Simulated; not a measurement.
# ZnHgBr6Cs, PBEsol with spin-orbit coupling: a self-consistent calculation at fixed positions

Program: an electronic-structure code (development build), plane waves with its own PAW datasets. The cell is a crystal's, with a point defect. It was generated, and needn't be a real material.

## Input

Lengths are in Å, energies in eV and positions fractional. Keys for the starting density, mixing and convergence are left out.

```yaml
crystal:
  lattice:
    - [0.248585, 7.639788, -0.120569]
    - [7.975887, 0.248585, 0.21729]
    - [3.953274, 4.032391, -5.719928]
  atoms:
    - { symbol: Zn, position: [0.005828, 0.024595, 0.996036] }
    - { symbol: Hg, position: [0.500405, 0.515561, 0.004234] }
    - { symbol: Br, position: [0.296033, 0.277746, 0.443708] }
    - { symbol: Br, position: [0.691805, 0.670894, 0.608187] }
    - { symbol: Cs, position: [0.256233, 0.770455, 0.478504] }
    - { symbol: Br, position: [0.229714, 0.213031, 0.99687] }
    - { symbol: Br, position: [0.202819, 0.770581, 0.002304] }
    - { symbol: Br, position: [0.789951, 0.77875, 0.995827] }
    - { symbol: Br, position: [0.776453, 0.215013, 0.009913] }
kpoints:
  mp_grid: { grid: [3, 3, 3], shift: [0.0, 0.5, 0.5] }
magnetization:
  noncollinear: true
  spin_orbit: true
scf:
  occupations: { method: gaussian, width: 0.1319 }
hamiltonian:
  pseudopotentials: { kind: paw_fr }
  xc: pbesol
total_charge: -2
basis:
  ecutwfc: 420
```

## Result

- Free energy: -38999.5874 eV per cell, -4333.2875 eV per atom (its zero depends on the PAW datasets)
- Energy extrapolated to zero smearing: -38999.5786 eV per cell
- Valence electrons: 85
- k-points at the start of the run: 14
- Spin: spinor wavefunctions, with every site's spin moment under 0.01 μB

Electrons near each atom are the smooth valence density's integral over a sphere (radii in Å: Zn 1.40, Hg 1.40, Br 1.40, Cs 1.40). The spheres may overlap, only waves up to 11 Å⁻¹ are summed, and the values aren't ionic charges.

| Atom | Electrons |
|---|---|
| Zn 1 | 11.49 |
| Hg 2 | 18.79 |
| Br 3 | 6.14 |
| Br 4 | 6.30 |
| Cs 5 | 6.70 |
| Br 6 | 6.16 |
| Br 7 | 6.15 |
| Br 8 | 6.13 |
| Br 9 | 6.21 |

Long-wave Fourier components of the smooth valence density, as its integral over the cell times exp(-iG·r), in electrons:

| h k l | d, Å | Re | Im |
|---|---|---|---|
| 0 1 0 | 6.725 | -5.54 | 6.39 |
| 1 0 1 | 6.459 | -4.66 | 7.38 |
| 0 1 1 | 6.380 | -4.82 | -5.62 |
| 1 0 0 | 6.262 | -6.07 | -7.06 |
| 0 0 1 | 5.759 | 34.5 | 0.33 |
| 1 1 1 | 5.692 | 33.0 | -2.39 |
| 1 -1 0 | 5.334 | 32.7 | -0.16 |
| 1 1 0 | 4.080 | 22.9 | -4.28 |
| 1 -1 1 | 4.039 | 22.6 | 5.18 |
| 1 1 2 | 4.018 | 21.5 | -1.98 |
| 0 2 1 | 3.977 | 20.6 | -6.24 |
| 2 0 1 | 3.813 | 21.6 | -1.25 |
| 1 -1 -1 | 3.799 | 21.6 | 0.86 |
| 0 1 -1 | 3.537 | 2.28 | -2.57 |

This state isn't known to be the ground state.
